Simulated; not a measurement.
# NaB, PBE: a self-consistent calculation at fixed positions

Program: an electronic-structure code (development build), plane waves with its own PAW datasets. The cell is a known structure type with other elements put in, at an estimated volume. It was generated, and needn't be a real material.

## Input

Lengths are in Å, energies in eV and positions fractional. Keys for the starting density, mixing and convergence are left out.

```yaml
crystal:
  lattice:
    - [0.0, 2.454438, 2.454438]
    - [2.454438, 0.0, 2.454438]
    - [2.454438, 2.454438, 0.0]
  atoms:
    - { symbol: Na, position: [0.0, 0.0, 0.0] }
    - { symbol: B, position: [0.5, 0.5, 0.5] }
kpoints:
  mp_grid: { grid: [6, 6, 6], shift: [0.0, 0.0, 0.0] }
magnetization:
  spin_polarized: false
scf:
  occupations: { method: fermi_dirac, width: 0.0191 }
  lower_state_search: "off"
hamiltonian:
  pseudopotentials: { kind: paw }
  xc: pbe
basis:
  ecutwfc: 420
```

## Result

- Free energy: -1638.3110 eV per cell, -819.1555 eV per atom (its zero depends on the PAW datasets)
- Energy extrapolated to zero smearing: -1638.3090 eV per cell
- Valence electrons: 12
- k-points at the start of the run: 16
- Spin: not polarised

Electrons near each atom are the smooth valence density's integral over a sphere (radii in Å: Na 1.40, B 1.15). The spheres may overlap, only waves up to 11 Å⁻¹ are summed, and the values aren't ionic charges.

| Atom | Electrons |
|---|---|
| Na 1 | 8.67 |
| B 2 | 2.20 |

Long-wave Fourier components of the smooth valence density, as its integral over the cell times exp(-iG·r), in electrons:

| h k l | d, Å | Re | Im |
|---|---|---|---|
| 0 0 1 | 2.834 | 5.37 | 0.00 |
| 0 1 0 | 2.834 | 5.37 | 0.00 |
| 1 0 0 | 2.834 | 5.37 | 0.00 |
| 1 1 1 | 2.834 | 5.37 | 0.00 |
| 0 1 1 | 2.454 | 6.82 | 0.00 |
| 1 0 1 | 2.454 | 6.82 | 0.00 |
| 1 1 0 | 2.454 | 6.82 | 0.00 |
| 0 1 -1 | 1.736 | 4.92 | 0.00 |
| 1 0 -1 | 1.736 | 4.92 | 0.00 |
| 1 1 2 | 1.736 | 4.92 | 0.00 |
| 1 2 1 | 1.736 | 4.92 | 0.00 |
| 1 -1 0 | 1.736 | 4.92 | 0.00 |
| 2 1 1 | 1.736 | 4.92 | 0.00 |
| 0 1 2 | 1.480 | 3.88 | 0.00 |

This state isn't known to be the ground state.
